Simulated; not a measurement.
# O8I5BeSr2, a composed functional: a self-consistent calculation at fixed positions

Program: an electronic-structure code (development build), plane waves with its own PAW datasets. The cell is a crystal's, with a point defect. It was generated, and needn't be a real material.

## Input

Lengths are in Å, energies in eV and positions fractional. Keys for the starting density, mixing and convergence are left out.

```yaml
crystal:
  lattice:
    - [6.055335, -0.066803, 0.14751]
    - [-3.08552, 5.015548, -0.206087]
    - [0.286604, -0.296891, 11.464245]
  atoms:
    - { symbol: O, position: [0.664493, 0.334992, 0.26253] }
    - { symbol: O, position: [0.335747, 0.678586, 0.752009] }
    - { symbol: I, position: [0.000256, 0.992709, 0.993093] }
    - { symbol: Be, position: [0.996524, 0.980867, 0.499465] }
    - { symbol: O, position: [0.658086, 0.989445, 0.001169] }
    - { symbol: O, position: [0.315841, 0.304183, 0.491487] }
    - { symbol: O, position: [0.008481, 0.671953, 0.000226] }
    - { symbol: O, position: [0.673676, 0.013547, 0.502573] }
    - { symbol: O, position: [0.305116, 0.300171, 0.997134] }
    - { symbol: O, position: [0.00065, 0.666063, 0.497432] }
    - { symbol: Sr, position: [0.341384, 0.672696, 0.248298] }
    - { symbol: Sr, position: [0.676779, 0.347229, 0.747868] }
    - { symbol: I, position: [0.328839, 0.650316, 0.558421] }
    - { symbol: I, position: [0.339934, 0.667216, 0.929404] }
    - { symbol: I, position: [0.650442, 0.327706, 0.064513] }
    - { symbol: I, position: [0.660074, 0.334387, 0.427451] }
kpoints:
  mp_grid: { grid: [4, 4, 2], shift: [0.5, 0.0, 0.5] }
magnetization:
  spin_polarized: false
scf:
  occupations: { method: fermi_dirac }
  lower_state_search: "off"
hamiltonian:
  pseudopotentials: { kind: paw }
  xc: { exchange: r2scan, correlation: pbesol }
basis:
  ecutwfc: 500
```

## Result

- Free energy: -49435.6785 eV per cell, -3089.7299 eV per atom (its zero depends on the PAW datasets)
- Energy extrapolated to zero smearing: -49435.5422 eV per cell
- Valence electrons: 155
- k-points at the start of the run: 16
- Spin: not polarised

Electrons near each atom are the smooth valence density's integral over a sphere (radii in Å: O 0.95, I 1.40, Be 1.31, Sr 1.40). The spheres may overlap, only waves up to 11 Å⁻¹ are summed, and the values aren't ionic charges.

| Atom | Electrons |
|---|---|
| O 1 | 5.70 |
| O 2 | 5.60 |
| I 3 | 15.86 |
| Be 4 | 1.68 |
| O 5 | 5.81 |
| O 6 | 5.72 |
| O 7 | 5.82 |
| O 8 | 5.63 |
| O 9 | 5.94 |
| O 10 | 5.68 |
| Sr 11 | 7.86 |
| Sr 12 | 7.85 |
| I 13 | 15.21 |
| I 14 | 15.35 |
| I 15 | 15.28 |
| I 16 | 15.45 |

Long-wave Fourier components of the smooth valence density, as its integral over the cell times exp(-iG·r), in electrons:

| h k l | d, Å | Re | Im |
|---|---|---|---|
| 0 0 1 | 11.442 | 13.9 | -0.30 |
| 0 0 2 | 5.721 | 61.5 | 4.90 |
| 1 -1 0 | 5.217 | -22.9 | -1.62 |
| 1 0 0 | 5.122 | -25.8 | -1.54 |
| 0 1 0 | 4.976 | -23.8 | -0.35 |
| 1 -1 1 | 4.875 | -4.50 | -0.38 |
| 1 0 1 | 4.700 | 26.7 | 1.61 |
| 0 1 -1 | 4.652 | 31.1 | 1.44 |
| 1 0 -1 | 4.650 | -4.83 | -2.55 |
| 1 -1 -1 | 4.628 | 29.5 | -1.06 |
| 0 1 1 | 4.480 | -2.70 | 1.75 |
| 1 -1 2 | 3.994 | 9.58 | 0.03 |
| 0 1 -2 | 3.854 | 8.82 | -0.28 |
| 1 0 2 | 3.844 | 8.02 | -3.04 |

This state isn't known to be the ground state.
